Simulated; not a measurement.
# SSm, a composed functional: a self-consistent calculation at fixed positions

Program: an electronic-structure code (development build), plane waves with its own PAW datasets. The cell is a known structure type with other elements put in, at an estimated volume. It was generated, and needn't be a real material.

## Input

Lengths are in Å, energies in eV and positions fractional. Keys for the starting density, mixing and convergence are left out.

```yaml
crystal:
  lattice:
    - [0.0, 2.86246063, 2.86246063]
    - [2.86246063, 0.0, 2.86246063]
    - [2.86246063, 2.86246063, 0.0]
  atoms:
    - { symbol: S, position: [0.5, 0.5, 0.5] }
    - { symbol: Sm, position: [0.0, 0.0, 0.0], spin: 5.0 }
kpoints:
  mp_grid: { grid: [5, 5, 5], shift: [0, 0, 0] }
magnetization:
  spin_polarized: true
scf:
  occupations: { method: fermi_dirac, width: 0.0274 }
hamiltonian:
  pseudopotentials: { kind: paw }
  xc: { exchange: pbe, correlation: pbe, exx: { coeff: 0.178 } }
basis:
  ecutwfc: 420
```

## Result

- Free energy: -9151.8746 eV per cell, -4575.9373 eV per atom (its zero depends on the PAW datasets)
- Energy extrapolated to zero smearing: -9151.8743 eV per cell
- Valence electrons: 22
- k-points at the start of the run: 10
- Spin: collinear
- Total spin moment of the cell: about 5.9 μB

Electrons near each atom are the smooth valence density's integral over a sphere (radii in Å: S 1.32, Sm 1.40). The spheres may overlap, only waves up to 11 Å⁻¹ are summed, and the values aren't ionic charges. The spin moments are the program's own, from other spheres that don't overlap.

| Atom | Electrons | Spin moment, μB |
|---|---|---|
| S 1 | 5.49 | -0.06 |
| Sm 2 | 13.84 | 5.71 |

Long-wave Fourier components of the smooth valence density, as its integral over the cell times exp(-iG·r), in electrons:

| h k l | d, Å | Re | Im |
|---|---|---|---|
| 0 0 1 | 3.305 | 6.46 | 0.00 |
| 0 1 0 | 3.305 | 6.47 | 0.00 |
| 1 0 0 | 3.305 | 6.47 | 0.00 |
| 1 1 1 | 3.305 | 6.46 | 0.00 |
| 0 1 1 | 2.862 | 10.9 | 0.00 |
| 1 0 1 | 2.862 | 10.9 | 0.00 |
| 1 1 0 | 2.862 | 10.9 | 0.00 |
| 0 1 -1 | 2.024 | 6.16 | 0.00 |
| 1 0 -1 | 2.024 | 6.16 | 0.00 |
| 1 1 2 | 2.024 | 6.19 | 0.00 |
| 1 2 1 | 2.024 | 6.16 | 0.00 |
| 1 -1 0 | 2.024 | 6.16 | 0.00 |
| 2 1 1 | 2.024 | 6.16 | 0.00 |
| 0 1 2 | 1.726 | 3.66 | 0.00 |

This state isn't known to be the ground state. An open f shell has many self-consistent states, and a run often ends in a higher one.
